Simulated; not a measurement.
# Hg2O4K4, a composed functional: a self-consistent calculation at fixed positions

Program: an electronic-structure code (development build), plane waves with its own PAW datasets. The cell is strained, with displaced atoms. It was generated, and needn't be a real material.

## Input

Lengths are in Å, energies in eV and positions fractional. Keys for the starting density, mixing and convergence are left out.

```yaml
crystal:
  lattice:
    - [0.0024, 7.718131, 0.001825]
    - [3.857629, 0.0012, -0.001785]
    - [1.932595, 1.928506, -6.881634]
  atoms:
    - { symbol: Hg, position: [0.981759, 0.003299, 0.999245] }
    - { symbol: Hg, position: [0.497109, 0.00956, 0.002053] }
    - { symbol: O, position: [0.05772, 0.13508, 0.713873] }
    - { symbol: O, position: [0.578854, 0.119279, 0.712679] }
    - { symbol: O, position: [0.441112, 0.814872, 0.294491] }
    - { symbol: O, position: [0.936006, 0.829968, 0.298124] }
    - { symbol: K, position: [0.160186, 0.347849, 0.350637] }
    - { symbol: K, position: [0.677527, 0.339676, 0.313686] }
    - { symbol: K, position: [0.326392, 0.675039, 0.65714] }
    - { symbol: K, position: [0.832627, 0.672632, 0.63612] }
kpoints:
  mp_grid: { grid: [3, 5, 3], shift: [0.5, 0.0, 0.5] }
magnetization:
  spin_polarized: false
scf:
  occupations: { method: fermi_dirac }
  lower_state_search: "off"
hamiltonian:
  pseudopotentials: { kind: paw }
  xc: { exchange: { pbe: 0.83, rpbe: 0.17 }, correlation: lda }
basis:
  ecutwfc: 420
```

## Result

- Free energy: -36360.6792 eV per cell, -3636.0679 eV per atom (its zero depends on the PAW datasets)
- Energy extrapolated to zero smearing: -36360.6791 eV per cell
- Valence electrons: 100
- k-points at the start of the run: 23
- Spin: not polarised

Electrons near each atom are the smooth valence density's integral over a sphere (radii in Å: Hg 1.40, O 0.95, K 1.40). The spheres may overlap, only waves up to 11 Å⁻¹ are summed, and the values aren't ionic charges.

| Atom | Electrons |
|---|---|
| Hg 1 | 18.80 |
| Hg 2 | 18.80 |
| O 3 | 5.64 |
| O 4 | 5.60 |
| O 5 | 5.61 |
| O 6 | 5.61 |
| K 7 | 7.92 |
| K 8 | 7.91 |
| K 9 | 7.90 |
| K 10 | 7.96 |

Long-wave Fourier components of the smooth valence density, as the integral over the cell of the density times exp(-iG·r), in electrons:

| h k l | d, Å | Re | Im |
|---|---|---|---|
| 1 0 0 | 7.432 | 1.15 | 2.95 |
| 0 0 1 | 6.881 | 12.8 | -1.05 |
| 1 0 1 | 5.905 | -0.71 | 2.34 |
| 1 0 -1 | 4.483 | -2.68 | 1.29 |
| 2 0 0 | 3.716 | 29.9 | 3.24 |
| 0 1 1 | 3.715 | 31.5 | 0.15 |
| 2 0 1 | 3.715 | 29.4 | 2.06 |
| 0 1 0 | 3.714 | 28.4 | 1.38 |
| 1 0 2 | 3.503 | 2.60 | 1.20 |
| 0 0 2 | 3.441 | 1.32 | -0.57 |
| 1 1 1 | 3.425 | 1.07 | 1.62 |
| 1 -1 0 | 3.422 | -1.12 | 2.52 |
| 1 -1 -1 | 3.230 | 0.56 | -0.13 |
| 1 1 0 | 3.230 | 0.37 | 1.64 |

This state isn't known to be the ground state.
